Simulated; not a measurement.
# ZnAgCl3, r2SCAN: a self-consistent calculation at fixed positions

Program: an electronic-structure code (development build), plane waves with its own PAW datasets. The cell is a known structure type with other elements put in, then strained and with its atoms displaced. It was generated, and needn't be a real material.

## Input

Lengths are in Å, energies in eV and positions fractional. Keys for the starting density, mixing and convergence are left out.

```yaml
crystal:
  lattice:
    - [4.752582, 0.008059, 0.083351]
    - [0.008059, 4.614875, 0.003833]
    - [0.083351, 0.003833, 4.686951]
  atoms:
    - { symbol: Zn, position: [0.466203, 0.437656, 0.479129], spin: 0.2 }
    - { symbol: Ag, position: [0.016683, 0.985323, 0.957053], spin: 0.2 }
    - { symbol: Cl, position: [0.543777, 0.512053, 0.963577], spin: 0.2 }
    - { symbol: Cl, position: [0.00415, 0.442433, 0.505951], spin: 0.2 }
    - { symbol: Cl, position: [0.543185, 0.00382, 0.53267], spin: 0.2 }
kpoints:
  mp_grid: { grid: [4, 4, 4], shift: [0.0, 0.0, 0.0] }
magnetization:
  spin_polarized: true
scf:
  occupations: { method: fermi_dirac, width: 0.0482 }
hamiltonian:
  pseudopotentials: { kind: paw }
  xc: r2scan
basis:
  ecutwfc: 500
total_charge: 1.0
```

## Result

- Free energy: -14188.6686 eV per cell, -2837.7337 eV per atom (its zero depends on the PAW datasets)
- Energy extrapolated to zero smearing: -14188.6480 eV per cell
- Valence electrons: 51
- k-points at the start of the run: 36
- Spin: collinear
- Total spin moment of the cell: about 1.0 μB

Electrons near each atom are the smooth valence density's integral over a sphere (radii in Å: Zn 1.40, Ag 1.40, Cl 1.28). The spheres may overlap, only waves up to 11 Å⁻¹ are summed, and the values aren't ionic charges. The spin moments are the program's own, from other spheres that don't overlap.

| Atom | Electrons | Spin moment, μB |
|---|---|---|
| Zn 1 | 11.58 | 0.04 |
| Ag 2 | 17.54 | 0.12 |
| Cl 3 | 6.12 | 0.23 |
| Cl 4 | 6.16 | 0.19 |
| Cl 5 | 6.23 | 0.19 |

Long-wave Fourier components of the smooth valence density, as its integral over the cell times exp(-iG·r), in electrons:

| h k l | d, Å | Re | Im |
|---|---|---|---|
| 1 0 0 | 4.750 | 1.05 | -1.07 |
| 0 0 1 | 4.685 | 0.01 | 5.36 |
| 0 1 0 | 4.615 | 1.56 | -3.96 |
| 1 0 1 | 3.396 | 17.3 | 3.87 |
| 1 1 0 | 3.316 | 16.8 | 3.39 |
| 1 -1 0 | 3.304 | 18.1 | -2.52 |
| 0 1 1 | 3.290 | 16.1 | 10.7 |
| 0 1 -1 | 3.285 | 17.6 | 1.90 |
| 1 0 -1 | 3.278 | 17.7 | -2.57 |
| 1 1 1 | 2.740 | 14.0 | -3.30 |
| 1 -1 1 | 2.731 | 12.2 | -1.15 |
| 1 1 -1 | 2.674 | 12.1 | -7.69 |
| 1 -1 -1 | 2.671 | 11.0 | -5.10 |
| 2 0 0 | 2.375 | 22.9 | -1.59 |

This state isn't known to be the ground state.
